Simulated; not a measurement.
# La4CuPbO8, r2SCAN: a self-consistent calculation at fixed positions

Program: an electronic-structure code (development build), plane waves with its own PAW datasets. The cell is a known structure type with other elements put in, at an estimated volume. It was generated, and needn't be a real material.

## Input

Lengths are in Å, energies in eV and positions fractional. Keys for the starting density, mixing and convergence are left out.

```yaml
crystal:
  lattice:
    - [-5.3658268, 0.0, 0.0]
    - [0.0, -5.36511209, 0.0]
    - [0.0, 2.68255555, 6.71987645]
  atoms:
    - { symbol: La, position: [0.0, 0.3622, 0.7244] }
    - { symbol: La, position: [0.0, 0.6378, 0.2756] }
    - { symbol: La, position: [0.5, 0.8622, 0.7244] }
    - { symbol: La, position: [0.5, 0.1378, 0.2756] }
    - { symbol: Cu, position: [0.0, 0.0, 0.0] }
    - { symbol: Pb, position: [0.5, 0.5, 0.0] }
    - { symbol: O, position: [0.752, 0.767, 0.0] }
    - { symbol: O, position: [0.248, 0.233, 0.0] }
    - { symbol: O, position: [0.752, 0.233, 0.0] }
    - { symbol: O, position: [0.248, 0.767, 0.0] }
    - { symbol: O, position: [0.0, 0.1808, 0.3616] }
    - { symbol: O, position: [0.0, 0.8192, 0.6384] }
    - { symbol: O, position: [0.5, 0.6808, 0.3616] }
    - { symbol: O, position: [0.5, 0.3192, 0.6384] }
kpoints:
  mp_grid: { grid: [4, 4, 3], shift: [0.5, 0.0, 0.5] }
magnetization:
  spin_polarized: false
scf:
  occupations: { method: gaussian, width: 0.0245 }
  lower_state_search: "off"
hamiltonian:
  pseudopotentials: { kind: paw }
  xc: r2scan
basis:
  ecutwfc: 500
```

## Result

- Free energy: -48171.7178 eV per cell, -3440.8370 eV per atom (its zero depends on the PAW datasets)
- Energy extrapolated to zero smearing: -48171.7165 eV per cell
- Valence electrons: 125
- k-points at the start of the run: 14
- Spin: not polarised

Electrons near each atom are the smooth valence density's integral over a sphere (radii in Å: La 1.40, Cu 1.40, Pb 1.40, O 0.95). The spheres may overlap, only waves up to 11 Å⁻¹ are summed, and the values aren't ionic charges.

| Atom | Electrons |
|---|---|
| La 1 | 8.18 |
| La 2 | 8.18 |
| La 3 | 8.19 |
| La 4 | 8.19 |
| Cu 5 | 20.21 |
| Pb 6 | 13.04 |
| O 7 | 5.87 |
| O 8 | 5.87 |
| O 9 | 5.87 |
| O 10 | 5.87 |
| O 11 | 5.62 |
| O 12 | 5.62 |
| O 13 | 5.65 |
| O 14 | 5.65 |

Long-wave Fourier components of the smooth valence density, as its integral over the cell times exp(-iG·r), in electrons:

| h k l | d, Å | Re | Im |
|---|---|---|---|
| 0 0 1 | 6.720 | 32.3 | 0.00 |
| 1 0 0 | 5.366 | 6.54 | 0.00 |
| 0 1 0 | 4.983 | 8.71 | 0.00 |
| 0 1 -1 | 4.983 | 8.71 | 0.00 |
| 1 0 1 | 4.193 | 6.79 | 0.00 |
| 1 0 -1 | 4.193 | 6.79 | 0.00 |
| 1 1 -1 | 3.651 | 19.3 | 0.00 |
| 1 -1 1 | 3.651 | 19.3 | 0.00 |
| 1 1 0 | 3.651 | 19.3 | 0.00 |
| 1 -1 0 | 3.651 | 19.3 | 0.00 |
| 0 1 -2 | 3.439 | 8.90 | 0.00 |
| 0 1 1 | 3.439 | 8.90 | 0.00 |
| 0 0 2 | 3.360 | 21.5 | 0.00 |
| 1 1 -2 | 2.895 | 17.3 | 0.00 |

This state isn't known to be the ground state.
